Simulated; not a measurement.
# TaO, CAM-B3LYP: a self-consistent calculation at fixed positions

Program: an electronic-structure code (development build), plane waves with its own PAW datasets. The cell is a known structure type with other elements put in, at an estimated volume. It was generated, and needn't be a real material.

## Input

Lengths are in Å, energies in eV and positions fractional. Keys for the starting density, mixing and convergence are left out.

```yaml
crystal:
  lattice:
    - [0.0, 2.167836, 2.167836]
    - [2.167836, 0.0, 2.167836]
    - [2.167836, 2.167836, 0.0]
  atoms:
    - { symbol: Ta, position: [0.0, 0.0, 0.0] }
    - { symbol: O, position: [0.5, 0.5, 0.5] }
kpoints:
  mp_grid: { grid: [4, 4, 4], shift: [0, 0, 0] }
magnetization:
  spin_polarized: false
scf:
  occupations: { method: fermi_dirac }
hamiltonian:
  pseudopotentials: { kind: paw }
  xc: cam_b3lyp
basis:
  ecutwfc: 420
```

## Result

The hybrid ran on the mesh above. Its free energy and density were then corrected to a 7×7×7 mesh, by adding the change that a BLYP run showed between the two meshes.

- Free energy: -10526.5019 eV per cell, -5263.2509 eV per atom (its zero depends on the PAW datasets)
- Valence electrons: 19
- k-points at the start of the run: 8
- Spin: not polarised

Electrons near each atom are the smooth valence density's integral over a sphere (radii in Å: Ta 1.40, O 0.95). The spheres may overlap, only waves up to 11 Å⁻¹ are summed, and the values aren't ionic charges.

| Atom | Electrons |
|---|---|
| Ta 1 | 11.70 |
| O 2 | 5.96 |

Long-wave Fourier components of the smooth valence density, as its integral over the cell times exp(-iG·r), in electrons:

| h k l | d, Å | Re | Im |
|---|---|---|---|
| 0 0 1 | 2.503 | 1.32 | 0.00 |
| 0 1 0 | 2.503 | 1.32 | 0.00 |
| 1 0 0 | 2.503 | 1.32 | 0.00 |
| 1 1 1 | 2.503 | 1.32 | 0.00 |
| 0 1 1 | 2.168 | 7.38 | 0.00 |
| 1 0 1 | 2.168 | 7.38 | 0.00 |
| 1 1 0 | 2.168 | 7.38 | 0.00 |
| 0 1 -1 | 1.533 | 3.65 | 0.00 |
| 1 0 -1 | 1.533 | 3.65 | 0.00 |
| 1 1 2 | 1.533 | 3.65 | 0.00 |
| 1 2 1 | 1.533 | 3.65 | 0.00 |
| 1 -1 0 | 1.533 | 3.65 | 0.00 |
| 2 1 1 | 1.533 | 3.65 | 0.00 |
| 0 1 2 | 1.307 | -0.54 | 0.00 |

A later search on this cell and these settings reached a lower state, so the state above isn't the ground state.
